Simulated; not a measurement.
# Zn4S4, r2SCAN: a self-consistent calculation at fixed positions

Program: an electronic-structure code (development build), plane waves with its own PAW datasets. The cell is strained, with displaced atoms. It was generated, and needn't be a real material.

## Input

Lengths are in Å, energies in eV and positions fractional. Keys for the starting density, mixing and convergence are left out.

```yaml
crystal:
  lattice:
    - [3.874662, -0.000684, -0.014705]
    - [-1.937924, 3.319644, 0.016923]
    - [-0.04816, 0.036195, 12.531294]
  atoms:
    - { symbol: Zn, position: [0.980432, 0.966994, 0.011461] }
    - { symbol: Zn, position: [0.97579, 0.968322, 0.509192] }
    - { symbol: Zn, position: [0.338045, 0.667309, 0.254879] }
    - { symbol: Zn, position: [0.61382, 0.275437, 0.757621] }
    - { symbol: S, position: [0.943713, 0.87853, 0.1697] }
    - { symbol: S, position: [0.019415, 0.010946, 0.705366] }
    - { symbol: S, position: [0.327581, 0.561113, 0.445506] }
    - { symbol: S, position: [0.740572, 0.388751, 0.950835] }
kpoints:
  mp_grid: { grid: [5, 5, 2], shift: [0.5, 0.0, 0.5] }
magnetization:
  spin_polarized: false
scf:
  occupations: { method: fermi_dirac, width: 0.0379 }
  lower_state_search: "off"
hamiltonian:
  pseudopotentials: { kind: paw }
  xc: r2scan
basis:
  ecutwfc: 500
```

## Result

- Free energy: -16931.6131 eV per cell, -2116.4516 eV per atom (its zero depends on the PAW datasets)
- Energy extrapolated to zero smearing: -16931.6131 eV per cell
- Valence electrons: 72
- k-points at the start of the run: 25
- Spin: not polarised

Electrons near each atom are the smooth valence density's integral over a sphere (radii in Å: Zn 1.40, S 1.32). The spheres may overlap, only waves up to 11 Å⁻¹ are summed, and the values aren't ionic charges.

| Atom | Electrons |
|---|---|
| Zn 1 | 11.94 |
| Zn 2 | 11.41 |
| Zn 3 | 11.23 |
| Zn 4 | 11.50 |
| S 5 | 5.63 |
| S 6 | 5.53 |
| S 7 | 5.49 |
| S 8 | 5.55 |

Long-wave Fourier components of the smooth valence density, as its integral over the cell times exp(-iG·r), in electrons:

| h k l | d, Å | Re | Im |
|---|---|---|---|
| 0 0 1 | 12.531 | 1.49 | 0.15 |
| 0 0 2 | 6.265 | 0.96 | -1.94 |
| 0 0 3 | 4.177 | -1.26 | -2.97 |
| 1 -1 0 | 3.347 | 13.3 | -1.78 |
| 1 0 0 | 3.346 | 10.7 | 1.75 |
| 0 1 0 | 3.319 | 11.5 | 3.57 |
| 1 -1 -1 | 3.241 | -17.5 | -5.81 |
| 1 0 -1 | 3.236 | 15.2 | 7.55 |
| 1 0 1 | 3.230 | -12.1 | 4.90 |
| 1 -1 1 | 3.226 | 14.2 | -7.32 |
| 0 1 1 | 3.213 | 19.8 | 1.59 |
| 0 1 -1 | 3.204 | -18.4 | -6.37 |
| 0 0 4 | 3.133 | 35.1 | 3.64 |
| 1 -1 -2 | 2.964 | 21.6 | 6.60 |

This state isn't known to be the ground state.
